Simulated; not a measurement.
# Br4Te4In4, r2SCAN: a self-consistent calculation at fixed positions

Program: an electronic-structure code (development build), plane waves with its own PAW datasets. The cell is a known structure type with other elements put in, then strained and with its atoms displaced. It was generated, and needn't be a real material.

## Input

Lengths are in Å, energies in eV and positions fractional. Keys for the starting density, mixing and convergence are left out.

```yaml
crystal:
  lattice:
    - [7.429527, -0.013239, 0.023674]
    - [-0.012673, 7.17105, -0.055507]
    - [-3.492832, -0.047504, 7.115155]
  atoms:
    - { symbol: Br, position: [0.339869, 0.386322, 0.6145] }
    - { symbol: Br, position: [0.658225, 0.889594, 0.896699] }
    - { symbol: Br, position: [0.664196, 0.617583, 0.393942] }
    - { symbol: Br, position: [0.350844, 0.119189, 0.096218] }
    - { symbol: Te, position: [0.819708, 0.358604, 0.073173] }
    - { symbol: Te, position: [0.19183, 0.855232, 0.432356] }
    - { symbol: Te, position: [0.180634, 0.640946, 0.92838] }
    - { symbol: Te, position: [0.816099, 0.140263, 0.574868] }
    - { symbol: In, position: [0.039808, 0.191513, 0.389471] }
    - { symbol: In, position: [0.954791, 0.69612, 0.10909] }
    - { symbol: In, position: [0.957764, 0.812291, 0.604313] }
    - { symbol: In, position: [0.034959, 0.294387, 0.88777] }
kpoints:
  mp_grid: { grid: [3, 3, 3], shift: [0.5, 0.5, 0.5] }
magnetization:
  spin_polarized: false
scf:
  occupations: { method: gaussian, width: 0.0255 }
  lower_state_search: "off"
hamiltonian:
  pseudopotentials: { kind: paw }
  xc: r2scan
basis:
  ecutwfc: 500
```

## Result

- Free energy: -61604.4209 eV per cell, -5133.7017 eV per atom (its zero depends on the PAW datasets)
- Energy extrapolated to zero smearing: -61604.4209 eV per cell
- Valence electrons: 144
- k-points at the start of the run: 14
- Spin: not polarised

Electrons near each atom are the smooth valence density's integral over a sphere (radii in Å: Br 1.40, Te 1.40, In 1.40). The spheres may overlap, only waves up to 11 Å⁻¹ are summed, and the values aren't ionic charges.

| Atom | Electrons |
|---|---|
| Br 1 | 6.10 |
| Br 2 | 6.11 |
| Br 3 | 6.12 |
| Br 4 | 6.10 |
| Te 5 | 14.32 |
| Te 6 | 14.29 |
| Te 7 | 14.27 |
| Te 8 | 14.36 |
| In 9 | 11.62 |
| In 10 | 11.65 |
| In 11 | 11.68 |
| In 12 | 11.67 |

Long-wave Fourier components of the smooth valence density, as the integral over the cell of the density times exp(-iG·r), in electrons:

| h k l | d, Å | Re | Im |
|---|---|---|---|
| 0 1 0 | 7.170 | 1.36 | -0.21 |
| 0 0 1 | 7.126 | 0.14 | 0.76 |
| 1 0 0 | 6.679 | 53.3 | 0.82 |
| 1 0 -1 | 6.494 | -0.55 | 0.38 |
| 0 1 -1 | 5.093 | -28.7 | -1.91 |
| 0 1 1 | 5.016 | -26.8 | -0.10 |
| 1 -1 0 | 4.912 | -15.2 | 0.75 |
| 1 1 0 | 4.864 | 15.6 | -0.32 |
| 1 1 -1 | 4.824 | -6.28 | -0.85 |
| 1 -1 -1 | 4.803 | -4.99 | -0.78 |
| 1 0 1 | 4.065 | 0.63 | 0.68 |
| 1 0 -2 | 3.941 | -12.2 | -0.42 |
| 2 0 -1 | 3.713 | 1.20 | 0.30 |
| 0 2 0 | 3.585 | -33.8 | -0.75 |

This state isn't known to be the ground state.
